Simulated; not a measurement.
# Ga2F6, BLYP: a self-consistent calculation at fixed positions

Program: an electronic-structure code (development build), plane waves with its own PAW datasets. The cell matches entry 8100893 of the Crystallography Open Database, at 1.000 times its volume per atom.

## Input

Lengths are in Å, energies in eV and positions fractional. Keys for the starting density, mixing and convergence are left out.

```yaml
crystal:
  lattice:
    - [2.50564165, 1.44663311, 4.32938083]
    - [-2.50564165, 1.44663311, 4.32938083]
    - [0.0, -2.89326622, 4.32938083]
  atoms:
    - { symbol: Ga, position: [0.0, 0.0, 0.0] }
    - { symbol: Ga, position: [0.5, 0.5, 0.5] }
    - { symbol: F, position: [0.1424, 0.75, 0.3575] }
    - { symbol: F, position: [0.3575, 0.1424, 0.75] }
    - { symbol: F, position: [0.75, 0.3575, 0.1424] }
    - { symbol: F, position: [0.8576, 0.25, 0.6425] }
    - { symbol: F, position: [0.6425, 0.8576, 0.25] }
    - { symbol: F, position: [0.25, 0.6425, 0.8576] }
kpoints:
  mp_grid: { grid: [5, 5, 5], shift: [0.0, 0.0, 0.0] }
magnetization:
  spin_polarized: false
scf:
  occupations: { method: fermi_dirac, width: 0.0347 }
  lower_state_search: "off"
hamiltonian:
  pseudopotentials: { kind: paw }
  xc: blyp
basis:
  ecutwfc: 420
```

## Result

- Free energy: -12454.6175 eV per cell, -1556.8272 eV per atom (its zero depends on the PAW datasets)
- Energy extrapolated to zero smearing: -12454.6175 eV per cell
- Valence electrons: 68
- k-points at the start of the run: 23
- Spin: not polarised

Electrons near each atom are the smooth valence density's integral over a sphere (radii in Å: Ga 1.40, F 0.96). The spheres may overlap, only waves up to 11 Å⁻¹ are summed, and the values aren't ionic charges.

| Atom | Electrons |
|---|---|
| Ga 1 | 13.32 |
| Ga 2 | 13.31 |
| F 3 | 6.78 |
| F 4 | 6.78 |
| F 5 | 6.78 |
| F 6 | 6.78 |
| F 7 | 6.78 |
| F 8 | 6.78 |

Long-wave Fourier components of the smooth valence density, as its integral over the cell times exp(-iG·r), in electrons:

| h k l | d, Å | Re | Im |
|---|---|---|---|
| 1 1 1 | 4.329 | 0.02 | 0.00 |
| 0 1 1 | 3.608 | 25.9 | 0.00 |
| 1 0 1 | 3.608 | 25.9 | 0.00 |
| 1 1 0 | 3.608 | 25.9 | 0.00 |
| 1 1 2 | 2.600 | 10.9 | 0.00 |
| 1 2 1 | 2.600 | 10.9 | 0.00 |
| 2 1 1 | 2.600 | 10.9 | 0.00 |
| 1 -1 0 | 2.506 | 3.08 | 0.00 |
| 0 1 -1 | 2.506 | 3.08 | 0.00 |
| 1 0 -1 | 2.506 | 3.08 | 0.00 |
| 0 1 2 | 2.169 | -19.4 | 0.00 |
| 0 2 1 | 2.169 | 19.4 | 0.00 |
| 2 0 1 | 2.169 | -19.4 | 0.00 |
| 1 0 2 | 2.169 | 19.4 | 0.00 |

This state isn't known to be the ground state.
